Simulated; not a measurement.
# K2Zn2Sb2, PBE: a self-consistent calculation at fixed positions

Program: an electronic-structure code (development build), plane waves with its own PAW datasets. The cell is strained, with displaced atoms. It was generated, and needn't be a real material.

## Input

Lengths are in Å, energies in eV and positions fractional. Keys for the starting density, mixing and convergence are left out.

```yaml
crystal:
  lattice:
    - [4.585215, 0.004462, 0.006149]
    - [-2.288744, 3.957934, -0.007371]
    - [0.014221, -0.011474, 10.624004]
  atoms:
    - { symbol: K, position: [0.033634, 0.012159, 0.008279] }
    - { symbol: K, position: [0.94643, 0.960859, 0.483771] }
    - { symbol: Zn, position: [0.279007, 0.679368, 0.742714] }
    - { symbol: Zn, position: [0.702305, 0.375117, 0.233861] }
    - { symbol: Sb, position: [0.336832, 0.624466, 0.244945] }
    - { symbol: Sb, position: [0.684131, 0.332382, 0.747923] }
kpoints:
  mp_grid: { grid: [5, 5, 2], shift: [0.5, 0.5, 0.5] }
magnetization:
  spin_polarized: false
scf:
  occupations: { method: fermi_dirac }
  lower_state_search: "off"
hamiltonian:
  pseudopotentials: { kind: paw }
  xc: pbe
basis:
  ecutwfc: 420
```

## Result

- Free energy: -22684.3911 eV per cell, -3780.7318 eV per atom (its zero depends on the PAW datasets)
- Energy extrapolated to zero smearing: -22684.3893 eV per cell
- Valence electrons: 72
- k-points at the start of the run: 25
- Spin: not polarised

Electrons near each atom are the smooth valence density's integral over a sphere (radii in Å: K 1.40, Zn 1.40, Sb 1.40). The spheres may overlap, only waves up to 11 Å⁻¹ are summed, and the values aren't ionic charges.

| Atom | Electrons |
|---|---|
| K 1 | 7.83 |
| K 2 | 7.82 |
| Zn 3 | 11.26 |
| Zn 4 | 11.25 |
| Sb 5 | 13.24 |
| Sb 6 | 13.22 |

Long-wave Fourier components of the smooth valence density, as the integral over the cell of the density times exp(-iG·r), in electrons:

| h k l | d, Å | Re | Im |
|---|---|---|---|
| 0 0 1 | 10.624 | 0.94 | -1.20 |
| 0 0 2 | 5.312 | -31.6 | -3.49 |
| 1 0 0 | 3.972 | -2.74 | 1.15 |
| 1 -1 0 | 3.965 | -8.95 | -1.23 |
| 0 1 0 | 3.960 | -11.8 | 1.11 |
| 1 0 1 | 3.722 | -0.50 | -0.88 |
| 1 -1 1 | 3.719 | 4.84 | -9.89 |
| 1 0 -1 | 3.719 | 0.31 | -3.70 |
| 0 1 -1 | 3.713 | -2.09 | -6.47 |
| 1 -1 -1 | 3.711 | -5.01 | 5.90 |
| 0 1 1 | 3.708 | 1.15 | 1.28 |
| 0 0 3 | 3.541 | -1.85 | -2.98 |
| 1 0 2 | 3.183 | 22.9 | 1.94 |
| 1 -1 2 | 3.183 | 28.2 | 2.89 |

This state isn't known to be the ground state.
